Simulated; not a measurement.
# Fe3PO7, r2SCAN: a self-consistent calculation at fixed positions

Program: an electronic-structure code (development build), plane waves with its own PAW datasets. The cell matches entry 9012186 of the Crystallography Open Database, at 1.005 times its volume per atom.

## Input

Lengths are in Å, energies in eV and positions fractional. Keys for the starting density, mixing and convergence are left out.

```yaml
crystal:
  lattice:
    - [4.00908046, 2.31464055, 2.29114491]
    - [-4.00908046, 2.31464055, 2.29114491]
    - [0.0, -4.62929111, 2.29114491]
  atoms:
    - { symbol: Fe, position: [0.5395, 0.1485, 0.5395] }
    - { symbol: Fe, position: [0.5395, 0.5395, 0.1485] }
    - { symbol: Fe, position: [0.1485, 0.5395, 0.5395] }
    - { symbol: P, position: [0.0, 0.0, 0.0] }
    - { symbol: O, position: [0.2289, 0.2289, 0.2289] }
    - { symbol: O, position: [0.3895, 0.7668, 0.3895] }
    - { symbol: O, position: [0.3895, 0.3895, 0.7668] }
    - { symbol: O, position: [0.7668, 0.3895, 0.3895] }
    - { symbol: O, position: [0.833, 0.144, 0.833] }
    - { symbol: O, position: [0.833, 0.833, 0.144] }
    - { symbol: O, position: [0.144, 0.833, 0.833] }
kpoints:
  mp_grid: { grid: [4, 4, 4], shift: [0.5, 0.5, 0.5] }
magnetization:
  spin_polarized: false
scf:
  occupations: { method: gaussian, width: 0.0192 }
  lower_state_search: "off"
hamiltonian:
  pseudopotentials: { kind: paw }
  xc: r2scan
basis:
  ecutwfc: 500
```

## Result

- Free energy: -18192.9239 eV per cell, -1653.9022 eV per atom (its zero depends on the PAW datasets)
- Energy extrapolated to zero smearing: -18192.9222 eV per cell
- Valence electrons: 95
- k-points at the start of the run: 10
- Spin: not polarised

Electrons near each atom are the smooth valence density's integral over a sphere (radii in Å: Fe 1.40, P 1.39, O 0.95). The spheres may overlap, only waves up to 11 Å⁻¹ are summed, and the values aren't ionic charges.

| Atom | Electrons |
|---|---|
| Fe 1 | 16.10 |
| Fe 2 | 16.10 |
| Fe 3 | 16.10 |
| P 4 | 10.10 |
| O 5 | 5.89 |
| O 6 | 5.65 |
| O 7 | 5.65 |
| O 8 | 5.65 |
| O 9 | 5.97 |
| O 10 | 5.97 |
| O 11 | 5.97 |

Long-wave Fourier components of the smooth valence density, as its integral over the cell times exp(-iG·r), in electrons:

| h k l | d, Å | Re | Im |
|---|---|---|---|
| 0 1 0 | 4.885 | -13.4 | -5.95 |
| 1 0 0 | 4.885 | -13.4 | -5.95 |
| 0 0 1 | 4.885 | -13.4 | -5.95 |
| 1 0 -1 | 4.009 | -0.36 | 0.00 |
| 1 -1 0 | 4.009 | -0.36 | 0.00 |
| 0 1 -1 | 4.009 | -0.36 | 0.00 |
| 1 1 -1 | 3.099 | 32.7 | -16.0 |
| 1 -1 1 | 3.099 | 32.7 | -16.0 |
| 1 -1 -1 | 3.099 | 32.7 | 16.0 |
| 0 1 1 | 3.080 | 11.2 | 16.8 |
| 1 0 1 | 3.080 | 11.2 | 16.8 |
| 1 1 0 | 3.080 | 11.2 | 16.8 |
| 1 -2 0 | 2.452 | -1.24 | -9.92 |
| 2 -1 0 | 2.452 | -1.24 | 9.92 |

This state isn't known to be the ground state.
